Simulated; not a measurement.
# Lu4In4Rh4, a composed functional: a self-consistent calculation at fixed positions

Program: an electronic-structure code (development build), plane waves with its own PAW datasets. The cell is strained, with displaced atoms. It was generated, and needn't be a real material.

## Input

Lengths are in Å, energies in eV and positions fractional. Keys for the starting density, mixing and convergence are left out.

```yaml
crystal:
  lattice:
    - [6.935629, 0.086632, -0.257252]
    - [0.051846, 4.381719, 0.052214]
    - [-0.316096, 0.107203, 8.53489]
  atoms:
    - { symbol: Lu, position: [0.043, 0.25913, 0.834797] }
    - { symbol: Lu, position: [0.473919, 0.752477, 0.338714] }
    - { symbol: Lu, position: [0.540567, 0.223727, 0.688786] }
    - { symbol: Lu, position: [0.959921, 0.760729, 0.168846] }
    - { symbol: In, position: [0.140062, 0.234951, 0.447853] }
    - { symbol: In, position: [0.348183, 0.746425, 0.939113] }
    - { symbol: In, position: [0.639124, 0.252446, 0.066143] }
    - { symbol: In, position: [0.854845, 0.765216, 0.567802] }
    - { symbol: Rh, position: [0.741552, 0.261981, 0.36966] }
    - { symbol: Rh, position: [0.740903, 0.733283, 0.853303] }
    - { symbol: Rh, position: [0.27344, 0.279267, 0.124822] }
    - { symbol: Rh, position: [0.266117, 0.768751, 0.636349] }
kpoints:
  mp_grid: { grid: [3, 4, 2], shift: [0.5, 0.0, 0.5] }
magnetization:
  spin_polarized: false
scf:
  occupations: { method: fermi_dirac }
  lower_state_search: "off"
hamiltonian:
  pseudopotentials: { kind: paw }
  xc: { exchange: r2scan, correlation: pbesol }
basis:
  ecutwfc: 500
```

## Result

- Free energy: -107206.1314 eV per cell, -8933.8443 eV per atom (its zero depends on the PAW datasets)
- Energy extrapolated to zero smearing: -107206.0421 eV per cell
- Valence electrons: 220
- k-points at the start of the run: 12
- Spin: not polarised

Electrons near each atom are the smooth valence density's integral over a sphere (radii in Å: Lu 1.40, In 1.40, Rh 1.40). The spheres may overlap, only waves up to 11 Å⁻¹ are summed, and the values aren't ionic charges.

| Atom | Electrons |
|---|---|
| Lu 1 | 22.80 |
| Lu 2 | 22.81 |
| Lu 3 | 22.85 |
| Lu 4 | 22.73 |
| In 5 | 11.54 |
| In 6 | 11.66 |
| In 7 | 11.64 |
| In 8 | 11.60 |
| Rh 9 | 16.34 |
| Rh 10 | 16.34 |
| Rh 11 | 16.34 |
| Rh 12 | 16.36 |

Long-wave Fourier components of the smooth valence density, as its integral over the cell times exp(-iG·r), in electrons:

| h k l | d, Å | Re | Im |
|---|---|---|---|
| 0 0 1 | 8.515 | 1.58 | 4.18 |
| 1 0 0 | 6.920 | -5.76 | 1.51 |
| 1 0 -1 | 5.577 | 13.3 | -2.53 |
| 1 0 1 | 5.184 | 16.9 | -3.17 |
| 0 1 0 | 4.380 | 2.02 | 0.31 |
| 0 0 2 | 4.258 | -22.6 | 2.35 |
| 0 1 1 | 3.936 | 9.79 | -0.75 |
| 0 1 -1 | 3.854 | -22.0 | -7.02 |
| 1 0 -2 | 3.753 | 19.3 | -4.17 |
| 1 1 0 | 3.744 | -3.11 | 0.29 |
| 1 -1 0 | 3.658 | -0.12 | -0.32 |
| 1 0 2 | 3.511 | -10.8 | -7.79 |
| 2 0 0 | 3.460 | 10.3 | -0.88 |
| 1 1 -1 | 3.451 | -17.9 | 12.1 |

This state isn't known to be the ground state.
